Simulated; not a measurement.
# Li3Co3O6, r2SCAN: a self-consistent calculation at fixed positions

Program: an electronic-structure code (development build), plane waves with its own PAW datasets. The cell is a slab in vacuum. It was generated, and needn't be a real material.

## Input

Lengths are in Å, energies in eV and positions fractional. Keys for the starting density, mixing and convergence are left out.

```yaml
crystal:
  lattice:
    - [4.950737, 0.0, 0.0]
    - [-0.811794, -2.692295, 0.0]
    - [0.0, 0.0, 23.59513867]
  atoms:
    - { symbol: Li, position: [0.464819, 0.675165, 0.3879874] }
    - { symbol: Li, position: [0.381828, 0.128347, 0.4920844] }
    - { symbol: Li, position: [0.290402, 0.572188, 0.58972283] }
    - { symbol: Co, position: [0.929583, 0.376359, 0.43927443] }
    - { symbol: Co, position: [0.834805, 0.864927, 0.53937413] }
    - { symbol: Co, position: [0.735499, 0.320794, 0.6397563] }
    - { symbol: O, position: [0.767171, 0.30294, 0.3602437] }
    - { symbol: O, position: [0.682741, 0.776256, 0.46964233] }
    - { symbol: O, position: [0.582545, 0.212906, 0.56452719] }
    - { symbol: O, position: [0.176069, 0.988595, 0.41034104] }
    - { symbol: O, position: [0.072448, 0.483227, 0.51249261] }
    - { symbol: O, position: [0.979453, 0.960174, 0.61639392] }
kpoints:
  mp_grid: { grid: [4, 7, 1], shift: [0.5, 0.0, 0.0] }
magnetization:
  spin_polarized: false
scf:
  occupations: { method: fermi_dirac }
  lower_state_search: "off"
hamiltonian:
  pseudopotentials: { kind: paw }
  xc: r2scan
efield:
  axis: 3
  dipole_correction: true
  amplitude: 0.171
basis:
  ecutwfc: 500
```

## Result

- Free energy: -19419.2914 eV per cell, -1618.2743 eV per atom (its zero depends on the PAW datasets)
- Energy extrapolated to zero smearing: -19419.1484 eV per cell
- Valence electrons: 96
- k-points at the start of the run: 14
- Spin: not polarised

Electrons near each atom are the smooth valence density's integral over a sphere (radii in Å: Li 1.40, Co 1.39, O 0.95). The spheres may overlap, only waves up to 11 Å⁻¹ are summed, and the values aren't ionic charges.

| Atom | Electrons |
|---|---|
| Li 1 | 3.21 |
| Li 2 | 3.58 |
| Li 3 | 3.27 |
| Co 4 | 17.57 |
| Co 5 | 18.10 |
| Co 6 | 16.93 |
| O 7 | 5.36 |
| O 8 | 5.79 |
| O 9 | 5.76 |
| O 10 | 5.62 |
| O 11 | 5.80 |
| O 12 | 5.72 |

Long-wave Fourier components of the smooth valence density, as its integral over the cell times exp(-iG·r), in electrons:

| h k l | d, Å | Re | Im |
|---|---|---|---|
| 0 0 1 | 23.595 | -81.2 | 8.18 |
| 0 0 2 | 11.798 | 45.4 | -9.90 |
| 0 0 3 | 7.865 | -8.69 | 3.88 |
| 0 0 4 | 5.899 | -11.9 | 5.06 |
| 1 0 0 | 4.740 | 21.1 | 35.7 |
| 0 0 5 | 4.719 | 12.6 | -9.78 |
| 1 0 1 | 4.647 | -29.5 | -30.4 |
| 1 0 -1 | 4.647 | -9.39 | -26.0 |
| 1 0 2 | 4.398 | 28.8 | 15.5 |
| 1 0 -2 | 4.398 | 0.79 | 6.90 |
| 1 0 3 | 4.060 | -18.7 | -2.64 |
| 1 0 -3 | 4.060 | 1.57 | 9.67 |
| 0 0 6 | 3.933 | -2.71 | 6.18 |
| 1 0 4 | 3.695 | 4.49 | 0.31 |

This state isn't known to be the ground state.
